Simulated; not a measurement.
# Sn4Se4I4, PBE: a self-consistent calculation at fixed positions

Program: an electronic-structure code (development build), plane waves with its own PAW datasets. The cell is a known structure type with other elements put in, then strained and with its atoms displaced. It was generated, and needn't be a real material.

## Input

Lengths are in Å, energies in eV and positions fractional. Keys for the starting density, mixing and convergence are left out.

```yaml
crystal:
  lattice:
    - [8.543169, 0.021484, 0.001829]
    - [0.010194, 4.074367, -0.017777]
    - [0.002189, -0.04485, 10.347187]
  atoms:
    - { symbol: Sn, position: [0.113096, 0.266909, 0.127239] }
    - { symbol: Sn, position: [0.37785, 0.7498, 0.632373] }
    - { symbol: Sn, position: [0.627505, 0.247704, 0.369404] }
    - { symbol: Sn, position: [0.872711, 0.751713, 0.866074] }
    - { symbol: Se, position: [0.826551, 0.250063, 0.044644] }
    - { symbol: Se, position: [0.657177, 0.75492, 0.547401] }
    - { symbol: Se, position: [0.335068, 0.241416, 0.451912] }
    - { symbol: Se, position: [0.158341, 0.745059, 0.950181] }
    - { symbol: I, position: [0.508815, 0.253269, 0.824782] }
    - { symbol: I, position: [0.984193, 0.748936, 0.316854] }
    - { symbol: I, position: [0.015615, 0.244513, 0.673796] }
    - { symbol: I, position: [0.490128, 0.753548, 0.169649] }
kpoints:
  mp_grid: { grid: [2, 5, 2], shift: [0.5, 0.0, 0.0] }
magnetization:
  spin_polarized: false
scf:
  occupations: { method: fermi_dirac }
  lower_state_search: "off"
hamiltonian:
  pseudopotentials: { kind: paw }
  xc: pbe
basis:
  ecutwfc: 420
```

## Result

- Free energy: -76027.3711 eV per cell, -6335.6143 eV per atom (its zero depends on the PAW datasets)
- Energy extrapolated to zero smearing: -76027.2337 eV per cell
- Valence electrons: 188
- k-points at the start of the run: 10
- Spin: not polarised

Electrons near each atom are the smooth valence density's integral over a sphere (radii in Å: Sn 1.40, Se 1.40, I 1.40). The spheres may overlap, only waves up to 11 Å⁻¹ are summed, and the values aren't ionic charges.

| Atom | Electrons |
|---|---|
| Sn 1 | 12.14 |
| Sn 2 | 12.13 |
| Sn 3 | 12.11 |
| Sn 4 | 12.12 |
| Se 5 | 14.99 |
| Se 6 | 15.02 |
| Se 7 | 14.96 |
| Se 8 | 15.00 |
| I 9 | 15.06 |
| I 10 | 15.06 |
| I 11 | 15.06 |
| I 12 | 15.05 |

Long-wave Fourier components of the smooth valence density, as its integral over the cell times exp(-iG·r), in electrons:

| h k l | d, Å | Re | Im |
|---|---|---|---|
| 0 0 1 | 10.347 | 1.22 | 0.74 |
| 1 0 0 | 8.543 | -0.41 | 1.38 |
| 1 0 1 | 6.589 | 27.1 | 0.42 |
| 1 0 -1 | 6.586 | 23.9 | 1.88 |
| 0 0 2 | 5.173 | 9.38 | -0.80 |
| 1 0 2 | 4.426 | -8.72 | 0.41 |
| 1 0 -2 | 4.424 | 4.91 | -0.26 |
| 2 0 0 | 4.271 | 27.9 | -1.45 |
| 0 1 0 | 4.074 | 0.23 | 0.08 |
| 2 0 1 | 3.949 | -8.29 | -0.49 |
| 2 0 -1 | 3.948 | 9.29 | -0.28 |
| 0 1 -1 | 3.802 | -2.50 | 0.20 |
| 0 1 1 | 3.780 | -1.96 | 1.14 |
| 1 1 0 | 3.685 | -1.35 | 0.54 |

This state isn't known to be the ground state.
